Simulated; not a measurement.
# Gd2NiO5Ba, PBE +U: a self-consistent calculation at fixed positions

Program: an electronic-structure code (development build), plane waves with its own PAW datasets. The cell is strained, with displaced atoms. It was generated, and needn't be a real material.

## Input

Lengths are in Å, energies in eV and positions fractional. Keys for the starting density, mixing and convergence are left out.

```yaml
crystal:
  lattice:
    - [-0.002455, 5.734088, -0.005463]
    - [3.760116, -0.001592, -0.011711]
    - [1.896608, 2.871627, -5.693654]
  atoms:
    - { symbol: Gd, position: [0.207461, 0.19507, 0.591642], spin: 7.0 }
    - { symbol: Gd, position: [0.800073, 0.80695, 0.407426], spin: 7.0 }
    - { symbol: Ni, position: [0.002327, 0.504842, 0.999258], spin: 2.0 }
    - { symbol: O, position: [0.387935, 0.644593, 0.700781] }
    - { symbol: O, position: [0.90884, 0.651341, 0.706909] }
    - { symbol: O, position: [0.609069, 0.341, 0.295068] }
    - { symbol: O, position: [0.094015, 0.36097, 0.293873] }
    - { symbol: O, position: [0.00758, 0.012066, 0.99541] }
    - { symbol: Ba, position: [0.501721, 0.99539, 0.003639] }
kpoints:
  mp_grid: { grid: [4, 5, 3], shift: [0.5, 0.5, 0.5] }
magnetization:
  spin_polarized: true
scf:
  occupations: { method: fermi_dirac }
hamiltonian:
  pseudopotentials: { kind: paw }
  xc: pbe
  hubbard:
    projectors: all-electron-ortho-atomic
    sites:
      - { species: Gd, l: f, u_eff: 6.93 }
      - { species: Ni, l: d, u_eff: 2.49 }
      - { species: O, l: p, u_eff: 0.0 }
    v: [{ species: [Gd, O], l: [f, p], v: 1.31, r_cut: 2.668 }]
basis:
  ecutwfc: 420
```

## Result

- Free energy: -33300.9319 eV per cell, -3700.1035 eV per atom (its zero depends on the PAW datasets)
- Energy extrapolated to zero smearing: -33300.9316 eV per cell
- Valence electrons: 94
- k-points at the start of the run: 30
- Spin: collinear
- Total spin moment of the cell: about 16.0 μB

Electrons near each atom are the smooth valence density's integral over a sphere (radii in Å: Gd 1.40, Ni 1.38, O 0.95, Ba 1.40). The spheres may overlap, only waves up to 11 Å⁻¹ are summed, and the values aren't ionic charges. The spin moments are the program's own, from other spheres that don't overlap.

| Atom | Electrons | Spin moment, μB |
|---|---|---|
| Gd 1 | 15.94 | 6.82 |
| Gd 2 | 15.90 | 6.83 |
| Ni 3 | 18.04 | 1.54 |
| O 4 | 5.69 | 0.05 |
| O 5 | 5.69 | 0.05 |
| O 6 | 5.69 | 0.05 |
| O 7 | 5.69 | 0.04 |
| O 8 | 5.81 | 0.07 |
| Ba 9 | 7.37 | 0.00 |

Long-wave Fourier components of the smooth valence density, as its integral over the cell times exp(-iG·r), in electrons:

| h k l | d, Å | Re | Im |
|---|---|---|---|
| 0 0 1 | 5.685 | -2.24 | -0.03 |
| 1 0 1 | 5.124 | 24.1 | 0.10 |
| 1 0 0 | 5.116 | 24.0 | -0.79 |
| 0 1 1 | 3.577 | -11.7 | 0.04 |
| 0 1 0 | 3.563 | -8.68 | 0.11 |
| 1 0 2 | 3.164 | -3.35 | 0.62 |
| 1 0 -1 | 3.159 | -2.78 | -0.22 |
| 1 -1 0 | 3.146 | 7.59 | -0.31 |
| 1 1 1 | 3.143 | 8.13 | -0.45 |
| 2 0 1 | 2.867 | 23.2 | -1.75 |
| 0 0 2 | 2.842 | 13.8 | 0.12 |
| 1 1 2 | 2.758 | -28.2 | -0.43 |
| 1 -1 -1 | 2.757 | -28.1 | -0.45 |
| 1 -1 1 | 2.748 | -26.6 | 0.80 |

This state isn't known to be the ground state.
